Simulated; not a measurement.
# S4Nb2Na2, LDA with spin-orbit coupling: a self-consistent calculation at fixed positions

Program: an electronic-structure code (development build), plane waves with its own PAW datasets. The cell matches entry 1538424 of the Crystallography Open Database, at 1.005 times its volume per atom.

## Input

Lengths are in Å, energies in eV and positions fractional. Keys for the starting density, mixing and convergence are left out.

```yaml
crystal:
  lattice:
    - [1.685721, 2.919753, 0.0]
    - [-1.685721, 2.919753, 0.0]
    - [0.0, 0.0, 14.543474]
  atoms:
    - { symbol: S, position: [0.3333, 0.3334, 0.142] }
    - { symbol: S, position: [0.6666, 0.6667, 0.642] }
    - { symbol: S, position: [0.3333, 0.3334, 0.358] }
    - { symbol: S, position: [0.6667, 0.6667, 0.858] }
    - { symbol: Nb, position: [0.0, 0.0, 0.25], spin: 1, spin_axis: [0.0, 0.0, 1.0] }
    - { symbol: Nb, position: [0.0, 0.0, 0.75], spin: 1, spin_axis: [0.0, 0.0, 1.0] }
    - { symbol: Na, position: [0.0, 0.0, 0.0] }
    - { symbol: Na, position: [0.0, 0.0, 0.5] }
kpoints:
  mp_grid: { grid: [6, 6, 2], shift: [0.0, 0.0, 0.0] }
magnetization:
  noncollinear: true
  spin_orbit: true
scf:
  occupations: { method: fermi_dirac }
hamiltonian:
  pseudopotentials: { kind: paw_fr }
  xc: lda
basis:
  ecutwfc: 420
```

## Result

- Free energy: -15309.1752 eV per cell, -1913.6469 eV per atom (its zero depends on the PAW datasets)
- Energy extrapolated to zero smearing: -15309.1719 eV per cell
- Valence electrons: 68
- k-points at the start of the run: 42
- Spin: spinor wavefunctions, with every site's spin moment under 0.01 μB

Electrons near each atom are the smooth valence density's integral over a sphere (radii in Å: S 1.32, Nb 1.40, Na 1.40). The spheres may overlap, only waves up to 11 Å⁻¹ are summed, and the values aren't ionic charges.

| Atom | Electrons |
|---|---|
| S 1 | 5.49 |
| S 2 | 5.49 |
| S 3 | 5.49 |
| S 4 | 5.49 |
| Nb 5 | 11.47 |
| Nb 6 | 11.47 |
| Na 7 | 8.36 |
| Na 8 | 8.36 |

Long-wave Fourier components of the smooth valence density, as its integral over the cell times exp(-iG·r), in electrons:

| h k l | d, Å | Re | Im |
|---|---|---|---|
| 0 0 2 | 7.272 | -10.7 | 0.00 |
| 0 0 4 | 3.636 | 17.8 | 0.00 |
| 0 1 0 | 2.920 | 21.3 | 0.00 |
| 1 0 0 | 2.920 | 21.3 | 0.00 |
| 1 1 0 | 2.920 | 21.3 | 0.00 |
| 0 1 1 | 2.863 | -6.48 | 0.00 |
| 0 1 -1 | 2.863 | 6.48 | 0.00 |
| 1 0 1 | 2.863 | -6.48 | 0.00 |
| 1 0 -1 | 2.863 | 6.49 | 0.00 |
| 1 1 1 | 2.863 | 6.48 | 0.00 |
| 1 1 -1 | 2.863 | -6.49 | 0.00 |
| 0 1 2 | 2.709 | 1.71 | 0.00 |
| 0 1 -2 | 2.709 | 1.71 | 0.00 |
| 1 1 2 | 2.709 | 1.71 | 0.00 |

This state isn't known to be the ground state.
